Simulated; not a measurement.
# Lu2Cl6H4, PBE: a self-consistent calculation at fixed positions

Program: an electronic-structure code (development build), plane waves with its own PAW datasets. The cell is a known structure type with other elements put in, then strained and with its atoms displaced. It was generated, and needn't be a real material.

## Input

Lengths are in Å, energies in eV and positions fractional. Keys for the starting density, mixing and convergence are left out.

```yaml
crystal:
  lattice:
    - [6.88135, -0.017889, 0.023726]
    - [-0.010429, 4.044238, 0.002563]
    - [-2.124355, 0.01006, 7.028311]
  atoms:
    - { symbol: Lu, position: [0.278264, 0.238613, 0.122641] }
    - { symbol: Lu, position: [0.71362, 0.761941, 0.888433] }
    - { symbol: Cl, position: [0.236798, 0.745181, 0.430282] }
    - { symbol: Cl, position: [0.766883, 0.262758, 0.577488] }
    - { symbol: Cl, position: [0.102209, 0.762273, 0.921856] }
    - { symbol: Cl, position: [0.902225, 0.245515, 0.09017] }
    - { symbol: H, position: [0.124026, 0.746407, 0.764634] }
    - { symbol: H, position: [0.873228, 0.25185, 0.229675] }
    - { symbol: Cl, position: [0.545879, 0.764848, 0.162395] }
    - { symbol: Cl, position: [0.444924, 0.241458, 0.829405] }
    - { symbol: H, position: [0.647735, 0.74023, 0.301145] }
    - { symbol: H, position: [0.341987, 0.250307, 0.69575] }
kpoints:
  mp_grid: { grid: [3, 5, 3], shift: [0.5, 0.5, 0.5] }
magnetization:
  spin_polarized: false
scf:
  occupations: { method: fermi_dirac }
  lower_state_search: "off"
hamiltonian:
  pseudopotentials: { kind: paw }
  xc: pbe
basis:
  ecutwfc: 420
```

## Result

- Free energy: -36001.1101 eV per cell, -3000.0925 eV per atom (its zero depends on the PAW datasets)
- Energy extrapolated to zero smearing: -36001.0132 eV per cell
- Valence electrons: 96
- k-points at the start of the run: 23
- Spin: not polarised

Electrons near each atom are the smooth valence density's integral over a sphere (radii in Å: Lu 1.40, Cl 1.28, H 0.66). The spheres may overlap, only waves up to 11 Å⁻¹ are summed, and the values aren't ionic charges.

| Atom | Electrons |
|---|---|
| Lu 1 | 23.09 |
| Lu 2 | 23.08 |
| Cl 3 | 6.17 |
| Cl 4 | 6.17 |
| Cl 5 | 6.70 |
| Cl 6 | 6.79 |
| H 7 | 0.91 |
| H 8 | 1.08 |
| Cl 9 | 6.76 |
| Cl 10 | 6.75 |
| H 11 | 1.13 |
| H 12 | 1.19 |

Long-wave Fourier components of the smooth valence density, as its integral over the cell times exp(-iG·r), in electrons:

| h k l | d, Å | Re | Im |
|---|---|---|---|
| 0 0 1 | 7.036 | 39.0 | -1.14 |
| 1 0 0 | 6.594 | -9.34 | -0.74 |
| 1 0 -1 | 5.691 | 20.7 | 1.47 |
| 1 0 1 | 4.244 | -27.6 | -0.04 |
| 0 1 0 | 4.044 | 3.52 | 0.00 |
| 1 0 -2 | 3.554 | 30.1 | 3.17 |
| 0 0 2 | 3.518 | 6.77 | -1.16 |
| 0 1 1 | 3.508 | -15.0 | 0.92 |
| 0 1 -1 | 3.504 | 21.4 | 1.24 |
| 1 -1 0 | 3.454 | 24.8 | 0.89 |
| 1 1 0 | 3.440 | -26.4 | -1.46 |
| 2 0 -1 | 3.380 | -21.1 | -2.71 |
| 1 -1 -1 | 3.304 | 25.5 | 1.86 |
| 2 0 0 | 3.297 | -32.7 | -1.28 |

This state isn't known to be the ground state.
